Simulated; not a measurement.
# TbPd2Si2, r2SCAN: a self-consistent calculation at fixed positions

Program: an electronic-structure code (development build), plane waves with its own PAW datasets. The cell is a slab in vacuum. It was generated, and needn't be a real material.

## Input

Lengths are in Å, energies in eV and positions fractional. Keys for the starting density, mixing and convergence are left out.

```yaml
crystal:
  lattice:
    - [5.74282, 0.0, 0.0]
    - [-2.991344, 4.851525, 0.0]
    - [0.0, 0.0, 18.88147406]
  atoms:
    - { symbol: Tb, position: [0.660498, 0.63795, 0.52035538] }
    - { symbol: Pd, position: [0.172393, 0.670526, 0.45017672] }
    - { symbol: Pd, position: [0.650173, 0.098576, 0.45473054] }
    - { symbol: Si, position: [0.072812, 0.260001, 0.54982328] }
    - { symbol: Si, position: [0.219908, 0.986936, 0.528773] }
kpoints:
  mp_grid: { grid: [4, 4, 1], shift: [0.5, 0.5, 0.0] }
magnetization:
  spin_polarized: false
scf:
  occupations: { method: gaussian, width: 0.0941 }
hamiltonian:
  pseudopotentials: { kind: paw }
  xc: r2scan
efield:
  axis: 3
  dipole_correction: true
  amplitude: -0.049
basis:
  ecutwfc: 500
```

## Result

- Free energy: -25198.8651 eV per cell, -5039.7730 eV per atom (its zero depends on the PAW datasets)
- Energy extrapolated to zero smearing: -25198.8482 eV per cell
- Valence electrons: 63
- k-points at the start of the run: 8
- Spin: not polarised

Electrons near each atom are the smooth valence density's integral over a sphere (radii in Å: Tb 1.40, Pd 1.40, Si 1.40). The spheres may overlap, only waves up to 11 Å⁻¹ are summed, and the values aren't ionic charges.

| Atom | Electrons |
|---|---|
| Tb 1 | 16.75 |
| Pd 2 | 17.36 |
| Pd 3 | 17.23 |
| Si 4 | 3.26 |
| Si 5 | 3.61 |

Long-wave Fourier components of the smooth valence density, as its integral over the cell times exp(-iG·r), in electrons:

| h k l | d, Å | Re | Im |
|---|---|---|---|
| 0 0 1 | 18.881 | -60.0 | -6.18 |
| 0 0 2 | 9.441 | 51.7 | 11.5 |
| 0 0 3 | 6.294 | -39.9 | -15.1 |
| 1 -1 0 | 4.995 | -13.4 | 2.70 |
| 1 0 0 | 4.888 | -7.00 | 7.95 |
| 0 1 0 | 4.851 | -2.16 | 13.6 |
| 1 -1 1 | 4.829 | 13.5 | 8.42 |
| 1 -1 -1 | 4.829 | 10.8 | -13.3 |
| 1 0 1 | 4.732 | 5.57 | -8.01 |
| 1 0 -1 | 4.732 | 8.50 | -8.19 |
| 0 0 4 | 4.720 | 26.9 | 16.6 |
| 0 1 1 | 4.699 | 3.20 | -15.3 |
| 0 1 -1 | 4.699 | 1.39 | -11.2 |
| 1 -1 2 | 4.415 | -11.2 | -18.5 |

This state isn't known to be the ground state.
